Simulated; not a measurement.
# TbSiPd3, a composed functional: a self-consistent calculation at fixed positions

Program: an electronic-structure code (development build), plane waves with its own PAW datasets. The cell is a known structure type with other elements put in, at an estimated volume. It was generated, and needn't be a real material.

## Input

Lengths are in Å, energies in eV and positions fractional. Keys for the starting density, mixing and convergence are left out.

```yaml
crystal:
  lattice:
    - [4.313967, 0.0, 0.0]
    - [0.0, 4.313967, 0.0]
    - [0.0, 0.0, 4.313967]
  atoms:
    - { symbol: Tb, position: [0.0, 0.0, 0.0] }
    - { symbol: Si, position: [0.5, 0.5, 0.5] }
    - { symbol: Pd, position: [0.0, 0.5, 0.5] }
    - { symbol: Pd, position: [0.5, 0.0, 0.5] }
    - { symbol: Pd, position: [0.5, 0.5, 0.0] }
kpoints:
  mp_grid: { grid: [3, 3, 3], shift: [0, 0, 0] }
magnetization:
  spin_polarized: false
scf:
  occupations: { method: fermi_dirac }
hamiltonian:
  pseudopotentials: { kind: paw }
  xc:
    exchange: pbe
    correlation: pbe
    exx: { coeff: 0.133, omega: 0.158 }
basis:
  ecutwfc: 420
```

## Result

The hybrid ran on the mesh above. Its free energy and density were then corrected to a 4×4×4 mesh, by adding the change that a PBE run showed between the two meshes.

- Free energy: -31498.5987 eV per cell, -6299.7197 eV per atom (its zero depends on the PAW datasets)
- Valence electrons: 77
- Spin: not polarised

Electrons near each atom are the smooth valence density's integral over a sphere (radii in Å: Tb 1.40, Si 1.40, Pd 1.40). The spheres may overlap, only waves up to 11 Å⁻¹ are summed, and the values aren't ionic charges.

| Atom | Electrons |
|---|---|
| Tb 1 | 16.75 |
| Si 2 | 5.47 |
| Pd 3 | 17.78 |
| Pd 4 | 17.78 |
| Pd 5 | 17.78 |

Long-wave Fourier components of the smooth valence density, as its integral over the cell times exp(-iG·r), in electrons:

| h k l | d, Å | Re | Im |
|---|---|---|---|
| 0 0 1 | 4.314 | -2.24 | 0.00 |
| 0 1 0 | 4.314 | -2.24 | 0.00 |
| 1 0 0 | 4.314 | -2.24 | 0.00 |
| 0 1 1 | 3.050 | 0.99 | 0.00 |
| 0 1 -1 | 3.050 | 0.99 | 0.00 |
| 1 0 1 | 3.050 | 0.99 | 0.00 |
| 1 0 -1 | 3.050 | 0.99 | 0.00 |
| 1 1 0 | 3.050 | 0.99 | 0.00 |
| 1 -1 0 | 3.050 | 0.99 | 0.00 |
| 1 1 1 | 2.491 | 38.7 | 0.00 |
| 1 1 -1 | 2.491 | 38.7 | 0.00 |
| 1 -1 1 | 2.491 | 38.7 | 0.00 |
| 1 -1 -1 | 2.491 | 38.7 | 0.00 |
| 0 0 2 | 2.157 | 33.3 | 0.00 |

This state isn't known to be the ground state.
